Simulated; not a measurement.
# Se8Al4Li4, LDA: a self-consistent calculation at fixed positions

Program: an electronic-structure code (development build), plane waves with its own PAW datasets. The cell is strained, with displaced atoms. It was generated, and needn't be a real material.

## Input

Lengths are in Å, energies in eV and positions fractional. Keys for the starting density, mixing and convergence are left out.

```yaml
crystal:
  lattice:
    - [6.667647, -0.075695, -0.225466]
    - [-0.091704, 8.430769, -0.25467]
    - [-0.215578, -0.200993, 6.540355]
  atoms:
    - { symbol: Se, position: [0.040834, 0.095074, 0.639507] }
    - { symbol: Se, position: [0.930547, 0.883487, 0.115394] }
    - { symbol: Se, position: [0.368046, 0.635933, 0.139293] }
    - { symbol: Se, position: [0.538429, 0.380091, 0.670934] }
    - { symbol: Se, position: [0.436784, 0.154468, 0.126774] }
    - { symbol: Se, position: [0.597861, 0.876632, 0.589481] }
    - { symbol: Se, position: [0.087823, 0.652943, 0.622602] }
    - { symbol: Se, position: [0.91294, 0.366977, 0.094408] }
    - { symbol: Al, position: [0.063594, 0.170033, 0.012537] }
    - { symbol: Al, position: [0.916623, 0.899621, 0.531197] }
    - { symbol: Al, position: [0.444292, 0.6091, 0.514429] }
    - { symbol: Al, position: [0.559521, 0.373544, 0.977741] }
    - { symbol: Li, position: [0.057725, 0.62505, 0.052972] }
    - { symbol: Li, position: [0.923211, 0.383473, 0.485223] }
    - { symbol: Li, position: [0.412197, 0.116487, 0.52167] }
    - { symbol: Li, position: [0.586756, 0.872894, 0.024807] }
kpoints:
  mp_grid: { grid: [3, 2, 3], shift: [0.5, 0.0, 0.0] }
magnetization:
  spin_polarized: false
scf:
  occupations: { method: fermi_dirac }
  lower_state_search: "off"
hamiltonian:
  pseudopotentials: { kind: paw }
  xc: lda
basis:
  ecutwfc: 420
```

## Result

- Free energy: -45935.2509 eV per cell, -2870.9532 eV per atom (its zero depends on the PAW datasets)
- Energy extrapolated to zero smearing: -45935.2509 eV per cell
- Valence electrons: 152
- k-points at the start of the run: 10
- Spin: not polarised

Electrons near each atom are the smooth valence density's integral over a sphere (radii in Å: Se 1.40, Al 1.40, Li 1.40). The spheres may overlap, only waves up to 11 Å⁻¹ are summed, and the values aren't ionic charges.

| Atom | Electrons |
|---|---|
| Se 1 | 15.43 |
| Se 2 | 15.04 |
| Se 3 | 15.08 |
| Se 4 | 15.41 |
| Se 5 | 15.12 |
| Se 6 | 15.24 |
| Se 7 | 15.08 |
| Se 8 | 15.39 |
| Al 9 | 2.46 |
| Al 10 | 3.07 |
| Al 11 | 2.12 |
| Al 12 | 2.67 |
| Li 13 | 3.26 |
| Li 14 | 2.57 |
| Li 15 | 2.77 |
| Li 16 | 2.76 |

Long-wave Fourier components of the smooth valence density, as the integral over the cell of the density times exp(-iG·r), in electrons:

| h k l | d, Å | Re | Im |
|---|---|---|---|
| 0 1 0 | 8.417 | 2.98 | 1.52 |
| 1 0 0 | 6.655 | 3.10 | -1.63 |
| 0 0 1 | 6.520 | 3.46 | 2.05 |
| 0 1 -1 | 5.317 | -8.16 | -8.06 |
| 1 -1 0 | 5.286 | -0.25 | 1.72 |
| 1 1 0 | 5.157 | 9.20 | 14.4 |
| 0 1 1 | 5.006 | -3.73 | -7.65 |
| 1 0 -1 | 4.824 | 6.41 | -1.53 |
| 1 0 1 | 4.507 | 0.04 | 0.54 |
| 1 1 -1 | 4.236 | 2.99 | -5.31 |
| 0 2 0 | 4.208 | -4.65 | 2.76 |
| 1 -1 -1 | 4.136 | -8.44 | -12.3 |
| 1 -1 1 | 4.077 | -0.43 | 5.31 |
| 1 1 1 | 3.878 | 2.29 | 6.02 |

This state isn't known to be the ground state.
